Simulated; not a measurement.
# TmO4Bi2ClSb, PBEsol +U: a self-consistent calculation at fixed positions

Program: an electronic-structure code (development build), plane waves with its own PAW datasets. The cell is a crystal's, with a point defect. It was generated, and needn't be a real material.

## Input

Lengths are in Å, energies in eV and positions fractional. Keys for the starting density, mixing and convergence are left out.

```yaml
crystal:
  lattice:
    - [3.941793, -0.046994, -0.211105]
    - [-0.046994, 3.897259, -0.078344]
    - [-0.487849, -0.181048, 9.103796]
  atoms:
    - { symbol: Tm, position: [0.994064, 0.998753, 0.986283] }
    - { symbol: O, position: [0.462115, 0.937971, 0.833627] }
    - { symbol: O, position: [0.050023, 0.501541, 0.82879] }
    - { symbol: O, position: [0.526655, 0.016915, 0.159241] }
    - { symbol: O, position: [0.996195, 0.510267, 0.150053] }
    - { symbol: Bi, position: [0.500927, 0.57776, 0.731329] }
    - { symbol: Bi, position: [0.554476, 0.502506, 0.267862] }
    - { symbol: Cl, position: [0.031409, 0.94731, 0.515703] }
    - { symbol: Sb, position: [0.85539, 0.993885, 0.302629] }
kpoints:
  mp_grid: { grid: [5, 5, 2], shift: [0.5, 0.0, 0.5] }
magnetization:
  spin_polarized: true
scf:
  occupations: { method: fermi_dirac }
hamiltonian:
  pseudopotentials: { kind: paw }
  xc: pbesol
  hubbard:
    projectors: all-electron-ortho-atomic
    sites: [{ species: Tm, l: f, u_eff: 7.22 }]
    double_counting: amf
basis:
  ecutwfc: 420
```

## Result

- Free energy: -46982.6034 eV per cell, -5220.2893 eV per atom (its zero depends on the PAW datasets)
- Energy extrapolated to zero smearing: -46982.5674 eV per cell
- Valence electrons: 99
- k-points at the start of the run: 25
- Spin: collinear, with every site's spin moment under 0.01 μB

Electrons near each atom are the smooth valence density's integral over a sphere (radii in Å: Tm 1.40, O 0.95, Bi 1.40, Cl 1.28, Sb 1.40). The spheres may overlap, only waves up to 11 Å⁻¹ are summed, and the values aren't ionic charges.

| Atom | Electrons |
|---|---|
| Tm 1 | 20.67 |
| O 2 | 6.01 |
| O 3 | 5.70 |
| O 4 | 6.00 |
| O 5 | 5.71 |
| Bi 6 | 13.75 |
| Bi 7 | 13.72 |
| Cl 8 | 6.61 |
| Sb 9 | 15.10 |

Eigenvalues of the Hubbard occupation matrices (spin up; spin down):

- Tm 1 4f: 0.01 1.00 1.00 1.00 1.00 1.00 1.00; 0.01 1.00 1.00 1.00 1.00 1.00 1.00

Long-wave Fourier components of the smooth valence density, as its integral over the cell times exp(-iG·r), in electrons:

| h k l | d, Å | Re | Im |
|---|---|---|---|
| 0 0 1 | 9.059 | 19.7 | -10.2 |
| 0 0 2 | 4.529 | -16.3 | 8.38 |
| 1 0 0 | 3.924 | 9.69 | 9.74 |
| 0 1 0 | 3.894 | 13.7 | 8.48 |
| 1 0 -1 | 3.751 | -0.88 | 2.19 |
| 0 1 -1 | 3.633 | 17.2 | 6.25 |
| 0 1 1 | 3.524 | 5.76 | -8.04 |
| 1 0 1 | 3.467 | 26.3 | -6.64 |
| 1 0 -2 | 3.137 | 33.0 | -12.9 |
| 0 0 3 | 3.020 | 7.00 | 7.67 |
| 0 1 -2 | 3.016 | 26.9 | -10.9 |
| 0 1 2 | 2.893 | 24.2 | 4.00 |
| 1 0 2 | 2.819 | 25.7 | -1.94 |
| 1 -1 0 | 2.802 | 19.5 | 8.02 |

This state isn't known to be the ground state. An open f shell has many self-consistent states, and a run often ends in a higher one.
